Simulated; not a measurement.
# Li2Be2Si2O6, a composed functional: a self-consistent calculation at fixed positions

Program: an electronic-structure code (development build), plane waves with its own PAW datasets. The cell is a known structure type with other elements put in, at an estimated volume. It was generated, and needn't be a real material.

## Input

Lengths are in Å, energies in eV and positions fractional. Keys for the starting density, mixing and convergence are left out.

```yaml
crystal:
  lattice:
    - [4.953656, 0.0, 0.0]
    - [2.4312, 4.389608, 0.0]
    - [1.949305, 1.597399, 5.786461]
  atoms:
    - { symbol: Li, position: [0.7419, 0.1288, 0.1632] }
    - { symbol: Li, position: [0.2581, 0.8712, 0.8368] }
    - { symbol: Be, position: [0.3572, 0.7275, 0.3424] }
    - { symbol: Be, position: [0.6428, 0.2725, 0.6576] }
    - { symbol: Si, position: [0.0705, 0.403, 0.2692] }
    - { symbol: Si, position: [0.9295, 0.597, 0.7308] }
    - { symbol: O, position: [0.1246, 0.688, 0.20826] }
    - { symbol: O, position: [0.8754, 0.312, 0.79174] }
    - { symbol: O, position: [0.3294, 0.0983, 0.2598] }
    - { symbol: O, position: [0.6706, 0.9017, 0.7402] }
    - { symbol: O, position: [0.2565, 0.5768, 0.66029] }
    - { symbol: O, position: [0.7435, 0.4232, 0.33971] }
kpoints:
  mp_grid: { grid: [4, 4, 3], shift: [0.0, 0.5, 0.0] }
magnetization:
  spin_polarized: false
scf:
  occupations: { method: fermi_dirac, width: 0.0113 }
  lower_state_search: "off"
hamiltonian:
  pseudopotentials: { kind: paw }
  xc: { exchange: { rpw86: 0.68, pbe: 0.32 }, correlation: pbesol }
basis:
  ecutwfc: 420
```

## Result

- Free energy: -5336.9318 eV per cell, -444.7443 eV per atom (its zero depends on the PAW datasets)
- Energy extrapolated to zero smearing: -5336.9318 eV per cell
- Valence electrons: 54
- k-points at the start of the run: 24
- Spin: not polarised

Electrons near each atom are the smooth valence density's integral over a sphere (radii in Å: Li 1.40, Be 1.31, Si 1.40, O 0.95). The spheres may overlap, only waves up to 11 Å⁻¹ are summed, and the values aren't ionic charges.

| Atom | Electrons |
|---|---|
| Li 1 | 3.02 |
| Li 2 | 3.02 |
| Be 3 | 3.05 |
| Be 4 | 3.05 |
| Si 5 | 8.58 |
| Si 6 | 8.58 |
| O 7 | 5.98 |
| O 8 | 5.98 |
| O 9 | 6.00 |
| O 10 | 6.00 |
| O 11 | 5.97 |
| O 12 | 5.97 |

Long-wave Fourier components of the smooth valence density, as its integral over the cell times exp(-iG·r), in electrons:

| h k l | d, Å | Re | Im |
|---|---|---|---|
| 0 0 1 | 5.787 | -3.18 | 0.00 |
| 1 0 0 | 4.278 | 4.29 | 0.00 |
| 0 1 0 | 4.231 | -5.21 | 0.00 |
| 1 1 1 | 4.099 | -1.63 | 0.00 |
| 0 1 1 | 3.953 | 1.18 | 0.00 |
| 1 1 0 | 3.946 | 0.51 | 0.00 |
| 1 0 1 | 3.736 | -3.51 | 0.00 |
| 1 0 -1 | 3.205 | 7.54 | 0.00 |
| 0 1 -1 | 3.051 | 7.90 | 0.00 |
| 1 1 2 | 2.955 | 17.8 | 0.00 |
| 0 0 2 | 2.893 | -23.9 | 0.00 |
| 1 1 -1 | 2.788 | 0.81 | 0.00 |
| 0 1 2 | 2.754 | 4.54 | 0.00 |
| 1 0 2 | 2.596 | -7.58 | 0.00 |

This state isn't known to be the ground state.
